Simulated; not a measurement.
# Au2Sc2Ge2, revPBE: a self-consistent calculation at fixed positions

Program: an electronic-structure code (development build), plane waves with its own PAW datasets. The cell is a crystal's, with a point defect. It was generated, and needn't be a real material.

## Input

Lengths are in Å, energies in eV and positions fractional. Keys for the starting density, mixing and convergence are left out.

```yaml
crystal:
  lattice:
    - [2.14629, 3.749235, -0.027552]
    - [-2.180722, 3.769115, 0.112211]
    - [-0.222086, 0.077668, 6.728604]
  atoms:
    - { symbol: Au, position: [0.981949, 0.991824, 0.012059] }
    - { symbol: Sc, position: [0.999435, 0.986123, 0.508041] }
    - { symbol: Ge, position: [0.330098, 0.317523, 0.295187] }
    - { symbol: Ge, position: [0.670051, 0.666553, 0.804544] }
    - { symbol: Sc, position: [0.32597, 0.342901, 0.699631] }
    - { symbol: Au, position: [0.644739, 0.679189, 0.196648] }
kpoints:
  mp_grid: { grid: [5, 5, 3], shift: [0.5, 0.5, 0.5] }
magnetization:
  spin_polarized: false
scf:
  occupations: { method: gaussian, width: 0.2088 }
  lower_state_search: "off"
hamiltonian:
  pseudopotentials: { kind: paw }
  xc: revpbe
basis:
  ecutwfc: 420
```

## Result

- Free energy: -39195.2890 eV per cell, -6532.5482 eV per atom (its zero depends on the PAW datasets)
- Energy extrapolated to zero smearing: -39195.2573 eV per cell
- Valence electrons: 88
- k-points at the start of the run: 38
- Spin: not polarised

Electrons near each atom are the smooth valence density's integral over a sphere (radii in Å: Au 1.40, Sc 1.40, Ge 1.40). The spheres may overlap, only waves up to 11 Å⁻¹ are summed, and the values aren't ionic charges.

| Atom | Electrons |
|---|---|
| Au 1 | 17.88 |
| Sc 2 | 9.60 |
| Ge 3 | 13.14 |
| Ge 4 | 13.17 |
| Sc 5 | 9.91 |
| Au 6 | 18.07 |

Long-wave Fourier components of the smooth valence density, as the integral over the cell of the density times exp(-iG·r), in electrons:

| h k l | d, Å | Re | Im |
|---|---|---|---|
| 0 0 1 | 6.717 | 10.8 | -8.03 |
| 0 1 0 | 3.759 | 1.25 | 7.11 |
| 1 1 0 | 3.758 | -0.94 | -3.48 |
| 1 0 0 | 3.732 | -1.24 | 5.84 |
| 0 1 1 | 3.379 | 3.87 | 11.5 |
| 0 0 2 | 3.358 | -12.7 | -2.64 |
| 1 0 -1 | 3.327 | 5.66 | 8.31 |
| 1 1 1 | 3.312 | 4.70 | -6.91 |
| 1 1 -1 | 3.249 | 4.95 | -11.7 |
| 1 0 1 | 3.202 | 2.12 | 15.6 |
| 0 1 -1 | 3.189 | 5.80 | 10.8 |
| 0 1 2 | 2.593 | 30.4 | -3.95 |
| 1 0 -2 | 2.554 | 27.3 | 1.05 |
| 1 1 2 | 2.533 | 27.0 | 1.79 |

This state isn't known to be the ground state.
